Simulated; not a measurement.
# Sm3Pd3Tl3, PBE +U: a self-consistent calculation at fixed positions

Program: an electronic-structure code (development build), plane waves with its own PAW datasets. The cell is a known structure type with other elements put in, at an estimated volume. It was generated, and needn't be a real material.

## Input

Lengths are in Å, energies in eV and positions fractional. Keys for the starting density, mixing and convergence are left out.

```yaml
crystal:
  lattice:
    - [3.86052729, 6.68662717, 0.0]
    - [-3.86052729, 6.68662717, 0.0]
    - [0.0, 0.0, 3.75643137]
  atoms:
    - { symbol: Sm, position: [0.585, 0.415, 0.5], spin: 5.0 }
    - { symbol: Sm, position: [0.415, 0.0, 0.5], spin: 5.0 }
    - { symbol: Sm, position: [0.0, 0.585, 0.5], spin: 5.0 }
    - { symbol: Pd, position: [0.0, 0.0, 0.5], spin: 1.0 }
    - { symbol: Tl, position: [0.245, 0.755, 0.0] }
    - { symbol: Tl, position: [0.755, 0.0, 0.0] }
    - { symbol: Tl, position: [0.0, 0.245, 0.0] }
    - { symbol: Pd, position: [0.3333, 0.3334, 0.0], spin: 1.0 }
    - { symbol: Pd, position: [0.6667, 0.6666, 0.0], spin: 1.0 }
kpoints:
  mp_grid: { grid: [3, 3, 5], shift: [0.0, 0.0, 0.5] }
magnetization:
  spin_polarized: true
scf:
  occupations: { method: fermi_dirac }
hamiltonian:
  pseudopotentials: { kind: paw }
  xc: pbe
  hubbard:
    projectors: all-electron-ortho-atomic
    sites:
      - { species: Pd, l: d, u_eff: 3.25 }
      - { species: Sm, l: f, u_eff: 7.24 }
basis:
  ecutwfc: 420
```

## Result

- Free energy: -79983.3944 eV per cell, -8887.0438 eV per atom (its zero depends on the PAW datasets)
- Energy extrapolated to zero smearing: -79983.3142 eV per cell
- Valence electrons: 141
- k-points at the start of the run: 23 (the crystal's symmetry wasn't imposed)
- Spin: collinear
- Total spin moment of the cell: about 18.6 μB

Electrons near each atom are the smooth valence density's integral over a sphere (radii in Å: Sm 1.40, Pd 1.40, Tl 1.40). The spheres may overlap, only waves up to 11 Å⁻¹ are summed, and the values aren't ionic charges. The spin moments are the program's own, from other spheres that don't overlap.

| Atom | Electrons | Spin moment, μB |
|---|---|---|
| Sm 1 | 13.94 | 5.88 |
| Sm 2 | 13.94 | 5.88 |
| Sm 3 | 13.94 | 5.88 |
| Pd 4 | 17.67 | 0.01 |
| Tl 5 | 11.50 | 0.01 |
| Tl 6 | 11.50 | 0.01 |
| Tl 7 | 11.50 | 0.01 |
| Pd 8 | 17.45 | 0.00 |
| Pd 9 | 17.45 | 0.00 |

Long-wave Fourier components of the smooth valence density, as its integral over the cell times exp(-iG·r), in electrons:

| h k l | d, Å | Re | Im |
|---|---|---|---|
| 0 1 0 | 6.687 | 1.95 | 0.00 |
| 1 0 0 | 6.687 | 1.97 | 0.00 |
| 1 1 0 | 6.687 | 1.97 | 0.00 |
| 1 -1 0 | 3.861 | 19.9 | -3.66 |
| 1 2 0 | 3.861 | 19.9 | -3.66 |
| 2 1 0 | 3.861 | 19.9 | 3.66 |
| 0 0 1 | 3.756 | 7.31 | 0.00 |
| 0 2 0 | 3.343 | 11.5 | 0.00 |
| 2 0 0 | 3.343 | 11.4 | 0.00 |
| 2 2 0 | 3.343 | 11.4 | 0.00 |
| 0 1 1 | 3.275 | -10.2 | 0.00 |
| 0 1 -1 | 3.275 | -10.2 | 0.00 |
| 1 0 1 | 3.275 | -10.2 | 0.00 |
| 1 0 -1 | 3.275 | -10.2 | 0.00 |

This state isn't known to be the ground state. An open f shell has many self-consistent states, and a run often ends in a higher one.
